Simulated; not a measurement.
# LaAs, r2SCAN: a self-consistent calculation at fixed positions

Program: an electronic-structure code (development build), plane waves with its own PAW datasets. The cell is a known structure type with other elements put in, then strained and with its atoms displaced. It was generated, and needn't be a real material.

## Input

Lengths are in Å, energies in eV and positions fractional. Keys for the starting density, mixing and convergence are left out.

```yaml
crystal:
  lattice:
    - [-0.020973, 3.031131, 3.089486]
    - [3.180684, -0.020532, 3.089045]
    - [3.134458, 2.984464, 0.025694]
  atoms:
    - { symbol: La, position: [0.97088, 0.039038, 0.97984] }
    - { symbol: As, position: [0.55111, 0.507983, 0.510608] }
kpoints:
  mp_grid: { grid: [5, 5, 5], shift: [0.5, 0.5, 0.0] }
magnetization:
  spin_polarized: false
scf:
  occupations: { method: methfessel_paxton, width: 0.0822 }
  lower_state_search: "off"
hamiltonian:
  pseudopotentials: { kind: paw }
  xc: r2scan
basis:
  ecutwfc: 500
```

## Result

- Free energy: -11132.5579 eV per cell, -5566.2790 eV per atom (its zero depends on the PAW datasets)
- Energy extrapolated to zero smearing: -11132.5579 eV per cell
- Valence electrons: 26
- k-points at the start of the run: 63
- Spin: not polarised

Electrons near each atom are the smooth valence density's integral over a sphere (radii in Å: La 1.40, As 1.40). The spheres may overlap, only waves up to 11 Å⁻¹ are summed, and the values aren't ionic charges.

| Atom | Electrons |
|---|---|
| La 1 | 8.20 |
| As 2 | 14.29 |

Long-wave Fourier components of the smooth valence density, as its integral over the cell times exp(-iG·r), in electrons:

| h k l | d, Å | Re | Im |
|---|---|---|---|
| 1 0 0 | 3.590 | -5.65 | 4.55 |
| 0 1 0 | 3.587 | -6.29 | -0.70 |
| 1 1 1 | 3.557 | -5.09 | 5.14 |
| 0 0 1 | 3.517 | -6.16 | 1.39 |
| 0 1 1 | 3.167 | 14.8 | -1.75 |
| 1 1 0 | 3.076 | 13.8 | -4.03 |
| 1 0 1 | 3.018 | 13.2 | -2.69 |
| 1 2 1 | 2.216 | 8.94 | -4.05 |
| 1 -1 0 | 2.209 | 9.34 | -1.28 |
| 1 0 -1 | 2.198 | 9.52 | -1.85 |
| 2 1 1 | 2.164 | 7.36 | -4.82 |
| 1 1 2 | 2.161 | 8.52 | -3.36 |
| 0 1 -1 | 2.145 | 9.26 | -0.52 |
| 0 2 1 | 1.911 | -5.53 | 0.69 |

This state isn't known to be the ground state.
